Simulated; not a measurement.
# Hg2Nd2, a composed functional: a self-consistent calculation at fixed positions

Program: an electronic-structure code (development build), plane waves with its own PAW datasets. The cell is strained, with displaced atoms. It was generated, and needn't be a real material.

## Input

Lengths are in Å, energies in eV and positions fractional. Keys for the starting density, mixing and convergence are left out.

```yaml
crystal:
  lattice:
    - [3.764331, 0.025661, -3.761852]
    - [0.019242, 3.766889, -0.00642]
    - [3.826143, 0.012822, 3.823664]
  atoms:
    - { symbol: Hg, position: [0.985128, 0.963544, 0.012384] }
    - { symbol: Hg, position: [0.505537, 0.975674, 0.47707] }
    - { symbol: Nd, position: [0.000381, 0.469037, 0.511029] }
    - { symbol: Nd, position: [0.523766, 0.551105, 0.00133] }
kpoints:
  mp_grid: { grid: [4, 5, 4], shift: [0.0, 0.0, 0.0] }
magnetization:
  spin_polarized: false
scf:
  occupations: { method: fermi_dirac }
  lower_state_search: "off"
hamiltonian:
  pseudopotentials: { kind: paw }
  xc: { exchange: rpbe, correlation: lyp }
basis:
  ecutwfc: 420
```

## Result

- Free energy: -42294.1017 eV per cell, -10573.5254 eV per atom (its zero depends on the PAW datasets)
- Energy extrapolated to zero smearing: -42293.5194 eV per cell
- Valence electrons: 68
- k-points at the start of the run: 42
- Spin: not polarised

Electrons near each atom are the smooth valence density's integral over a sphere (radii in Å: Hg 1.40, Nd 1.40). The spheres may overlap, only waves up to 11 Å⁻¹ are summed, and the values aren't ionic charges.

| Atom | Electrons |
|---|---|
| Hg 1 | 18.74 |
| Hg 2 | 18.73 |
| Nd 3 | 11.55 |
| Nd 4 | 11.58 |

Long-wave Fourier components of the smooth valence density, as the integral over the cell of the density times exp(-iG·r), in electrons:

| h k l | d, Å | Re | Im |
|---|---|---|---|
| 0 0 1 | 5.409 | 0.16 | -3.15 |
| 1 0 0 | 5.322 | 0.05 | 3.76 |
| 1 0 1 | 3.795 | 12.8 | 3.79 |
| 1 0 -1 | 3.792 | 12.4 | 0.51 |
| 0 1 0 | 3.767 | 12.8 | 6.64 |
| 0 1 1 | 3.098 | 0.73 | 1.28 |
| 1 1 0 | 3.089 | -1.20 | -1.85 |
| 0 1 -1 | 3.084 | -0.51 | 7.62 |
| 1 -1 0 | 3.061 | 0.13 | 3.13 |
| 0 0 2 | 2.705 | 33.5 | 0.58 |
| 1 1 1 | 2.687 | 32.5 | 3.75 |
| 1 1 -1 | 2.677 | 32.0 | 3.03 |
| 1 -1 -1 | 2.668 | 32.8 | -4.00 |
| 2 0 0 | 2.661 | 33.0 | -0.37 |

A later search on this cell and these settings reached a state 1.1 meV per atom lower, so the state above isn't the ground state. Spin polarisation was switched off, and a magnetic state may lie much lower.
